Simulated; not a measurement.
# O6B2Gd2, PBE: a self-consistent calculation at fixed positions

Program: an electronic-structure code (development build), plane waves with its own PAW datasets. The cell matches entry 4001742 of the Crystallography Open Database, at 1.004 times its volume per atom.

## Input

Lengths are in Å, energies in eV and positions fractional. Keys for the starting density, mixing and convergence are left out.

```yaml
crystal:
  lattice:
    - [2.060543, 3.568964, 0.0]
    - [-2.060543, 3.568964, 0.0]
    - [0.0, 0.0, 8.60387]
  atoms:
    - { symbol: O, position: [0.148, 0.148, 0.25] }
    - { symbol: O, position: [0.852, 0.296, 0.75] }
    - { symbol: O, position: [0.704, 0.148, 0.25] }
    - { symbol: O, position: [0.852, 0.852, 0.75] }
    - { symbol: O, position: [0.148, 0.704, 0.25] }
    - { symbol: O, position: [0.296, 0.852, 0.75] }
    - { symbol: B, position: [0.3333, 0.3334, 0.25] }
    - { symbol: B, position: [0.6666, 0.6667, 0.75] }
    - { symbol: Gd, position: [0.0, 0.0, 0.0] }
    - { symbol: Gd, position: [0.0, 0.0, 0.5] }
kpoints:
  mp_grid: { grid: [5, 5, 2], shift: [0.0, 0.0, 0.0] }
magnetization:
  spin_polarized: false
scf:
  occupations: { method: fermi_dirac }
  lower_state_search: "off"
hamiltonian:
  pseudopotentials: { kind: paw }
  xc: pbe
basis:
  ecutwfc: 420
```

## Result

- Free energy: -22361.7697 eV per cell, -2236.1770 eV per atom (its zero depends on the PAW datasets)
- Energy extrapolated to zero smearing: -22360.9791 eV per cell
- Valence electrons: 78
- k-points at the start of the run: 18
- Spin: not polarised

Electrons near each atom are the smooth valence density's integral over a sphere (radii in Å: O 0.95, B 1.15, Gd 1.40). The spheres may overlap, only waves up to 11 Å⁻¹ are summed, and the values aren't ionic charges.

| Atom | Electrons |
|---|---|
| O 1 | 5.92 |
| O 2 | 5.92 |
| O 3 | 5.92 |
| O 4 | 5.92 |
| O 5 | 5.92 |
| O 6 | 5.92 |
| B 7 | 6.16 |
| B 8 | 6.16 |
| Gd 9 | 15.89 |
| Gd 10 | 15.89 |

Long-wave Fourier components of the smooth valence density, as its integral over the cell times exp(-iG·r), in electrons:

| h k l | d, Å | Re | Im |
|---|---|---|---|
| 0 0 2 | 4.302 | -8.96 | 0.00 |
| 0 1 0 | 3.569 | 31.4 | 0.00 |
| 1 0 0 | 3.569 | 31.4 | 0.00 |
| 1 1 0 | 3.569 | 31.4 | 0.00 |
| 0 1 1 | 3.297 | -8.57 | 0.00 |
| 0 1 -1 | 3.297 | 8.57 | 0.00 |
| 1 0 1 | 3.297 | -8.57 | 0.00 |
| 1 0 -1 | 3.297 | 8.57 | 0.00 |
| 1 1 1 | 3.297 | 8.58 | 0.00 |
| 1 1 -1 | 3.297 | -8.58 | 0.00 |
| 0 1 2 | 2.747 | 13.2 | 0.00 |
| 0 1 -2 | 2.747 | 13.2 | 0.00 |
| 1 0 2 | 2.747 | 13.2 | 0.00 |
| 1 0 -2 | 2.747 | 13.2 | 0.00 |

This state isn't known to be the ground state.
